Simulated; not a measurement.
# Ru4Tl4, a composed functional: a self-consistent calculation at fixed positions

Program: an electronic-structure code (development build), plane waves with its own PAW datasets. The cell is a known structure type with other elements put in, at an estimated volume. It was generated, and needn't be a real material.

## Input

Lengths are in Å, energies in eV and positions fractional. Keys for the starting density, mixing and convergence are left out.

```yaml
crystal:
  lattice:
    - [6.016684, 0.0, 0.0]
    - [0.0, 3.73701, 0.0]
    - [0.0, 0.0, 6.641386]
  atoms:
    - { symbol: Ru, position: [0.0053, 0.25, 0.2037] }
    - { symbol: Ru, position: [0.4947, 0.75, 0.7037] }
    - { symbol: Ru, position: [0.5053, 0.25, 0.2963] }
    - { symbol: Ru, position: [0.9947, 0.75, 0.7963] }
    - { symbol: Tl, position: [0.1992, 0.25, 0.5808] }
    - { symbol: Tl, position: [0.3008, 0.75, 0.0808] }
    - { symbol: Tl, position: [0.6992, 0.25, 0.9192] }
    - { symbol: Tl, position: [0.8008, 0.75, 0.4192] }
kpoints:
  mp_grid: { grid: [3, 5, 3], shift: [0.0, 0.5, 0.5] }
magnetization:
  spin_polarized: false
scf:
  occupations: { method: methfessel_paxton, width: 0.0938 }
  lower_state_search: "off"
hamiltonian:
  pseudopotentials: { kind: paw }
  xc:
    exchange: { pbe: { weight: 1.0, kappa: 0.453, mu: 0.1551 } }
    correlation: { pbe: { weight: 1.0, beta: 0.0301 } }
basis:
  ecutwfc: 420
```

## Result

- Free energy: -68790.7030 eV per cell, -8598.8379 eV per atom (its zero depends on the PAW datasets)
- Energy extrapolated to zero smearing: -68790.6987 eV per cell
- Valence electrons: 116
- k-points at the start of the run: 12
- Spin: not polarised

Electrons near each atom are the smooth valence density's integral over a sphere (radii in Å: Ru 1.40, Tl 1.40). The spheres may overlap, only waves up to 11 Å⁻¹ are summed, and the values aren't ionic charges.

| Atom | Electrons |
|---|---|
| Ru 1 | 15.16 |
| Ru 2 | 15.16 |
| Ru 3 | 15.16 |
| Ru 4 | 15.16 |
| Tl 5 | 11.64 |
| Tl 6 | 11.64 |
| Tl 7 | 11.64 |
| Tl 8 | 11.64 |

Long-wave Fourier components of the smooth valence density, as its integral over the cell times exp(-iG·r), in electrons:

| h k l | d, Å | Re | Im |
|---|---|---|---|
| 1 0 1 | 4.459 | 4.02 | 0.00 |
| 1 0 -1 | 4.459 | 4.02 | 0.00 |
| 0 0 2 | 3.321 | -19.2 | 0.00 |
| 0 1 1 | 3.257 | -25.2 | 0.00 |
| 0 1 -1 | 3.257 | 25.2 | 0.00 |
| 2 0 0 | 3.008 | 16.3 | 0.00 |
| 1 0 2 | 2.907 | -22.1 | 0.00 |
| 1 0 -2 | 2.907 | 22.1 | 0.00 |
| 1 1 1 | 2.864 | 21.3 | 0.00 |
| 1 1 -1 | 2.864 | 21.3 | 0.00 |
| 1 -1 1 | 2.864 | -21.3 | 0.00 |
| 1 -1 -1 | 2.864 | -21.3 | 0.00 |
| 2 0 1 | 2.740 | 5.01 | 0.00 |
| 2 0 -1 | 2.740 | -5.01 | 0.00 |

This state isn't known to be the ground state.
